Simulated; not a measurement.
# Ru4Tm2, r2SCAN: a self-consistent calculation at fixed positions

Program: an electronic-structure code (development build), plane waves with its own PAW datasets. The cell is a known structure type with other elements put in, then strained and with its atoms displaced. It was generated, and needn't be a real material.

## Input

Lengths are in Å, energies in eV and positions fractional. Keys for the starting density, mixing and convergence are left out.

```yaml
crystal:
  lattice:
    - [-0.004385, 3.751693, 3.745024]
    - [3.748724, -0.006737, 3.747377]
    - [3.744393, 3.749713, -0.002405]
  atoms:
    - { symbol: Ru, position: [0.609247, 0.637458, 0.61228] }
    - { symbol: Ru, position: [0.181269, 0.624435, 0.616327] }
    - { symbol: Ru, position: [0.578323, 0.670698, 0.079843] }
    - { symbol: Ru, position: [0.628082, 0.101822, 0.645652] }
    - { symbol: Tm, position: [0.994229, 0.979344, 0.005135] }
    - { symbol: Tm, position: [0.216126, 0.262992, 0.231012] }
kpoints:
  mp_grid: { grid: [4, 4, 4], shift: [0.5, 0.5, 0.5] }
magnetization:
  spin_polarized: false
scf:
  occupations: { method: fermi_dirac, width: 0.0326 }
  lower_state_search: standard
hamiltonian:
  pseudopotentials: { kind: paw }
  xc: r2scan
basis:
  ecutwfc: 500
```

## Result

- Free energy: -49406.7826 eV per cell, -8234.4638 eV per atom (its zero depends on the PAW datasets)
- Energy extrapolated to zero smearing: -49406.7248 eV per cell
- Valence electrons: 110
- k-points at the start of the run: 32
- Spin: not polarised

Electrons near each atom are the smooth valence density's integral over a sphere (radii in Å: Ru 1.40, Tm 1.40). The spheres may overlap, only waves up to 11 Å⁻¹ are summed, and the values aren't ionic charges.

| Atom | Electrons |
|---|---|
| Ru 1 | 15.51 |
| Ru 2 | 15.41 |
| Ru 3 | 15.47 |
| Ru 4 | 15.43 |
| Tm 5 | 21.04 |
| Tm 6 | 21.03 |

Long-wave Fourier components of the smooth valence density, as its integral over the cell times exp(-iG·r), in electrons:

| h k l | d, Å | Re | Im |
|---|---|---|---|
| 0 1 0 | 4.335 | 4.20 | 5.47 |
| 1 0 0 | 4.332 | -1.32 | -6.19 |
| 0 0 1 | 4.329 | 5.54 | 1.04 |
| 1 1 1 | 4.325 | -3.90 | 4.75 |
| 1 0 1 | 3.754 | -1.60 | -7.76 |
| 0 1 1 | 3.749 | 0.48 | 1.07 |
| 1 1 0 | 3.747 | 2.71 | -0.17 |
| 1 -1 0 | 2.656 | 27.6 | 13.5 |
| 0 1 -1 | 2.654 | 30.1 | -0.01 |
| 2 1 1 | 2.651 | 27.8 | 17.0 |
| 1 0 -1 | 2.650 | 29.6 | 6.85 |
| 1 2 1 | 2.650 | 28.1 | 2.37 |
| 1 1 2 | 2.650 | 29.2 | -2.63 |
| 1 -1 1 | 2.265 | 25.5 | -21.8 |

This state isn't known to be the ground state.
